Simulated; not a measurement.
# Cu3Ce3Fe3, PBE: a self-consistent calculation at fixed positions

Program: an electronic-structure code (development build), plane waves with its own PAW datasets. The cell is a known structure type with other elements put in, then strained and with its atoms displaced. It was generated, and needn't be a real material.

## Input

Lengths are in Å, energies in eV and positions fractional. Keys for the starting density, mixing and convergence are left out.

```yaml
crystal:
  lattice:
    - [7.126264, 0.088688, 0.0595]
    - [-3.486326, 6.291151, 0.005428]
    - [0.032612, 0.022263, 3.947923]
  atoms:
    - { symbol: Cu, position: [0.990736, 0.995588, 0.001913] }
    - { symbol: Ce, position: [0.415805, 0.003849, 0.003883] }
    - { symbol: Ce, position: [0.580956, 0.584096, 0.992177] }
    - { symbol: Ce, position: [0.997606, 0.420888, 0.997088] }
    - { symbol: Fe, position: [0.753958, 0.000541, 0.485973] }
    - { symbol: Fe, position: [0.237695, 0.238035, 0.492211] }
    - { symbol: Fe, position: [0.006724, 0.766268, 0.496658] }
    - { symbol: Cu, position: [0.658046, 0.327396, 0.496425] }
    - { symbol: Cu, position: [0.327126, 0.664658, 0.508301] }
kpoints:
  mp_grid: { grid: [3, 3, 5], shift: [0.0, 0.5, 0.0] }
magnetization:
  spin_polarized: false
scf:
  occupations: { method: fermi_dirac }
  lower_state_search: "off"
hamiltonian:
  pseudopotentials: { kind: paw }
  xc: pbe
basis:
  ecutwfc: 420
```

## Result

- Free energy: -53041.0386 eV per cell, -5893.4487 eV per atom (its zero depends on the PAW datasets)
- Energy extrapolated to zero smearing: -53040.6584 eV per cell
- Valence electrons: 141
- k-points at the start of the run: 23
- Spin: not polarised

Electrons near each atom are the smooth valence density's integral over a sphere (radii in Å: Cu 1.40, Ce 1.40, Fe 1.40). The spheres may overlap, only waves up to 11 Å⁻¹ are summed, and the values aren't ionic charges.

| Atom | Electrons |
|---|---|
| Cu 1 | 18.55 |
| Ce 2 | 9.32 |
| Ce 3 | 9.32 |
| Ce 4 | 9.32 |
| Fe 5 | 15.34 |
| Fe 6 | 15.33 |
| Fe 7 | 15.36 |
| Cu 8 | 18.59 |
| Cu 9 | 18.59 |

Long-wave Fourier components of the smooth valence density, as its integral over the cell times exp(-iG·r), in electrons:

| h k l | d, Å | Re | Im |
|---|---|---|---|
| 0 1 0 | 6.334 | 10.7 | 0.00 |
| 1 0 0 | 6.275 | 9.04 | -0.42 |
| 1 -1 0 | 6.146 | 8.85 | -0.19 |
| 0 0 1 | 3.947 | -35.4 | -1.50 |
| 1 1 0 | 3.672 | 29.2 | 15.7 |
| 1 -2 0 | 3.594 | 28.9 | 11.7 |
| 2 -1 0 | 3.562 | 27.6 | -10.3 |
| 1 0 1 | 3.372 | 14.7 | 1.38 |
| 0 1 1 | 3.366 | 10.5 | -1.15 |
| 1 -1 1 | 3.335 | 13.3 | -0.19 |
| 0 1 -1 | 3.334 | 13.4 | 2.90 |
| 1 0 -1 | 3.312 | 12.1 | 2.79 |
| 1 -1 -1 | 3.308 | 13.9 | 1.36 |
| 0 2 0 | 3.167 | -1.94 | 0.20 |

This state isn't known to be the ground state.
